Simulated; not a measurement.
# Ni2O2, PBE: a self-consistent calculation at fixed positions

Program: an electronic-structure code (development build), plane waves with its own PAW datasets. The cell is a known structure type with other elements put in, at an estimated volume. It was generated, and needn't be a real material.

## Input

Lengths are in Å, energies in eV and positions fractional. Keys for the starting density, mixing and convergence are left out.

```yaml
crystal:
  lattice:
    - [4.18249684, 2.09124842, 2.09124842]
    - [2.09124842, 4.18249684, 2.09124842]
    - [2.09124842, 2.09124842, 4.18249684]
  atoms:
    - { symbol: Ni, position: [0.0, 0.0, 0.0], spin: 2.0 }
    - { symbol: Ni, position: [0.5, 0.5, 0.5], spin: -2.0 }
    - { symbol: O, position: [0.25, 0.25, 0.25] }
    - { symbol: O, position: [0.75, 0.75, 0.75] }
kpoints:
  mp_grid: { grid: [7, 7, 7], shift: [0.5, 0.5, 0.5] }
magnetization:
  spin_polarized: true
scf:
  occupations: { method: gaussian, width: 0.0167 }
hamiltonian:
  pseudopotentials: { kind: paw }
  xc: pbe
basis:
  ecutwfc: 420
```

## Result

- Free energy: -12811.8800 eV per cell, -3202.9700 eV per atom (its zero depends on the PAW datasets)
- Energy extrapolated to zero smearing: -12811.8800 eV per cell
- Valence electrons: 48
- k-points at the start of the run: 44
- Spin: collinear
- Total spin moment of the cell: about 0.0 μB

Electrons near each atom are the smooth valence density's integral over a sphere (radii in Å: Ni 1.38, O 0.95). The spheres may overlap, only waves up to 11 Å⁻¹ are summed, and the values aren't ionic charges. The spin moments are the program's own, from other spheres that don't overlap.

| Atom | Electrons | Spin moment, μB |
|---|---|---|
| Ni 1 | 17.69 | 1.37 |
| Ni 2 | 17.69 | -1.37 |
| O 3 | 5.66 | 0.00 |
| O 4 | 5.66 | 0.00 |

Long-wave Fourier components of the smooth valence density, as its integral over the cell times exp(-iG·r), in electrons:

| h k l | d, Å | Re | Im |
|---|---|---|---|
| 0 1 1 | 2.415 | 16.6 | 0.00 |
| 1 0 1 | 2.415 | 16.6 | 0.00 |
| 1 1 0 | 2.415 | 16.6 | 0.00 |
| 2 2 2 | 2.415 | 16.6 | 0.00 |
| 1 1 2 | 2.091 | 28.1 | 0.00 |
| 1 2 1 | 2.091 | 28.1 | 0.00 |
| 2 1 1 | 2.091 | 28.1 | 0.00 |
| 0 1 -1 | 1.479 | 18.9 | 0.00 |
| 1 0 -1 | 1.479 | 18.9 | 0.00 |
| 1 -1 0 | 1.479 | 18.9 | 0.00 |
| 2 3 3 | 1.479 | 18.9 | 0.00 |
| 3 2 3 | 1.479 | 18.9 | 0.00 |
| 3 3 2 | 1.479 | 18.9 | 0.00 |
| 0 0 2 | 1.261 | 10.0 | 0.00 |

This state isn't known to be the ground state.
